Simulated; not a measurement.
# Mo2O6Ba6B2, a composed functional: a self-consistent calculation at fixed positions

Program: an electronic-structure code (development build), plane waves with its own PAW datasets. The cell is a known structure type with other elements put in, at an estimated volume. It was generated, and needn't be a real material.

## Input

Lengths are in Å, energies in eV and positions fractional. Keys for the starting density, mixing and convergence are left out.

```yaml
crystal:
  lattice:
    - [5.533856, 0.0, 0.0]
    - [-2.766928, 4.792461, 0.0]
    - [0.0, 0.0, 13.620413]
  atoms:
    - { symbol: Mo, position: [0.0, 0.0, 0.0] }
    - { symbol: Mo, position: [0.0, 0.0, 0.5] }
    - { symbol: O, position: [0.5225, 0.045, 0.25] }
    - { symbol: O, position: [0.4775, 0.5225, 0.75] }
    - { symbol: O, position: [0.955, 0.4775, 0.25] }
    - { symbol: O, position: [0.4775, 0.955, 0.75] }
    - { symbol: O, position: [0.5225, 0.4775, 0.25] }
    - { symbol: O, position: [0.045, 0.5225, 0.75] }
    - { symbol: Ba, position: [0.33333, 0.66667, 0.09945] }
    - { symbol: Ba, position: [0.66666, 0.33333, 0.59945] }
    - { symbol: Ba, position: [0.33333, 0.66667, 0.40055] }
    - { symbol: Ba, position: [0.66667, 0.33334, 0.90055] }
    - { symbol: B, position: [0.33333, 0.66667, 0.75] }
    - { symbol: B, position: [0.66666, 0.33333, 0.25] }
    - { symbol: Ba, position: [0.0, 0.0, 0.25] }
    - { symbol: Ba, position: [0.0, 0.0, 0.75] }
kpoints:
  mp_grid: { grid: [4, 4, 2], shift: [0.0, 0.0, 0.5] }
magnetization:
  spin_polarized: false
scf:
  occupations: { method: fermi_dirac }
  lower_state_search: "off"
hamiltonian:
  pseudopotentials: { kind: paw }
  xc: { exchange: r2scan, correlation: pbe }
basis:
  ecutwfc: 500
```

## Result

- Free energy: -49448.4356 eV per cell, -3090.5272 eV per atom (its zero depends on the PAW datasets)
- Energy extrapolated to zero smearing: -49448.1723 eV per cell
- Valence electrons: 130
- k-points at the start of the run: 4
- Spin: not polarised

Electrons near each atom are the smooth valence density's integral over a sphere (radii in Å: Mo 1.40, O 0.95, Ba 1.40, B 1.15). The spheres may overlap, only waves up to 11 Å⁻¹ are summed, and the values aren't ionic charges.

| Atom | Electrons |
|---|---|
| Mo 1 | 12.47 |
| Mo 2 | 12.47 |
| O 3 | 5.90 |
| O 4 | 5.90 |
| O 5 | 5.90 |
| O 6 | 5.90 |
| O 7 | 5.90 |
| O 8 | 5.90 |
| Ba 9 | 7.39 |
| Ba 10 | 7.39 |
| Ba 11 | 7.39 |
| Ba 12 | 7.39 |
| B 13 | 5.29 |
| B 14 | 5.29 |
| Ba 15 | 7.44 |
| Ba 16 | 7.44 |

Long-wave Fourier components of the smooth valence density, as its integral over the cell times exp(-iG·r), in electrons:

| h k l | d, Å | Re | Im |
|---|---|---|---|
| 0 0 2 | 6.810 | -20.7 | 0.00 |
| 0 1 0 | 4.793 | 8.91 | 0.00 |
| 1 0 0 | 4.793 | 8.91 | 0.00 |
| 1 -1 0 | 4.793 | 8.91 | 0.00 |
| 0 1 1 | 4.521 | 2.54 | 0.00 |
| 0 1 -1 | 4.521 | -2.54 | 0.00 |
| 1 0 1 | 4.521 | -2.54 | 0.00 |
| 1 0 -1 | 4.521 | 2.54 | 0.00 |
| 1 -1 1 | 4.521 | 2.54 | 0.00 |
| 1 -1 -1 | 4.521 | -2.54 | 0.00 |
| 0 1 2 | 3.919 | 18.4 | 0.00 |
| 0 1 -2 | 3.919 | 18.4 | 0.00 |
| 1 0 2 | 3.919 | 18.4 | 0.00 |
| 1 0 -2 | 3.919 | 18.4 | 0.00 |

This state isn't known to be the ground state.
